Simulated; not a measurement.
# Rh8Sn4V4, PBE: a self-consistent calculation at fixed positions

Program: an electronic-structure code (development build), plane waves with its own PAW datasets. The cell matches entry 1522974 of the Crystallography Open Database, at 1.034 times its volume per atom.

## Input

Lengths are in Å, energies in eV and positions fractional. Keys for the starting density, mixing and convergence are left out.

```yaml
crystal:
  lattice:
    - [5.808471, 0.0, 0.0]
    - [0.0, 5.808471, 0.0]
    - [0.0, 0.0, 7.371551]
  atoms:
    - { symbol: Rh, position: [0.0, 0.5, 0.0] }
    - { symbol: Rh, position: [0.0, 0.5, 0.5] }
    - { symbol: Rh, position: [0.5, 0.0, 0.0] }
    - { symbol: Rh, position: [0.5, 0.0, 0.5] }
    - { symbol: Sn, position: [0.25, 0.25, 0.25] }
    - { symbol: Sn, position: [0.25, 0.75, 0.75] }
    - { symbol: Sn, position: [0.75, 0.75, 0.25] }
    - { symbol: Sn, position: [0.75, 0.25, 0.75] }
    - { symbol: V, position: [0.25, 0.25, 0.75] }
    - { symbol: V, position: [0.25, 0.75, 0.25] }
    - { symbol: V, position: [0.75, 0.75, 0.75] }
    - { symbol: V, position: [0.75, 0.25, 0.25] }
    - { symbol: Rh, position: [0.0, 0.0, 0.0] }
    - { symbol: Rh, position: [0.5, 0.5, 0.5] }
    - { symbol: Rh, position: [0.5, 0.5, 0.0] }
    - { symbol: Rh, position: [0.0, 0.0, 0.5] }
kpoints:
  mp_grid: { grid: [3, 3, 3], shift: [0.0, 0.0, 0.0] }
magnetization:
  spin_polarized: false
scf:
  occupations: { method: fermi_dirac }
  lower_state_search: "off"
hamiltonian:
  pseudopotentials: { kind: paw }
  xc: pbe
basis:
  ecutwfc: 420
```

## Result

- Free energy: -86975.8221 eV per cell, -5435.9889 eV per atom (its zero depends on the PAW datasets)
- Energy extrapolated to zero smearing: -86975.4790 eV per cell
- Valence electrons: 244
- k-points at the start of the run: 6
- Spin: not polarised

Electrons near each atom are the smooth valence density's integral over a sphere (radii in Å: Rh 1.40, Sn 1.40, V 1.40). The spheres may overlap, only waves up to 11 Å⁻¹ are summed, and the values aren't ionic charges.

| Atom | Electrons |
|---|---|
| Rh 1 | 16.37 |
| Rh 2 | 16.37 |
| Rh 3 | 16.37 |
| Rh 4 | 16.37 |
| Sn 5 | 12.53 |
| Sn 6 | 12.53 |
| Sn 7 | 12.53 |
| Sn 8 | 12.53 |
| V 9 | 12.14 |
| V 10 | 12.14 |
| V 11 | 12.14 |
| V 12 | 12.14 |
| Rh 13 | 16.37 |
| Rh 14 | 16.37 |
| Rh 15 | 16.37 |
| Rh 16 | 16.37 |

Long-wave Fourier components of the smooth valence density, as its integral over the cell times exp(-iG·r), in electrons:

| h k l | d, Å | Re | Im |
|---|---|---|---|
| 0 0 2 | 3.686 | 23.2 | 0.00 |
| 1 1 1 | 3.588 | 0.00 | 0.07 |
| 1 1 -1 | 3.588 | 0.00 | -0.07 |
| 1 -1 1 | 3.588 | 0.00 | -0.07 |
| 1 -1 -1 | 3.588 | 0.00 | 0.07 |
| 0 2 0 | 2.904 | 19.5 | 0.00 |
| 2 0 0 | 2.904 | 19.5 | 0.00 |
| 0 2 2 | 2.281 | 115 | 0.00 |
| 0 2 -2 | 2.281 | 115 | 0.00 |
| 2 0 2 | 2.281 | 115 | 0.00 |
| 2 0 -2 | 2.281 | 115 | 0.00 |
| 1 1 3 | 2.109 | 0.00 | 1.74 |
| 1 1 -3 | 2.109 | 0.00 | -1.74 |

This state isn't known to be the ground state.
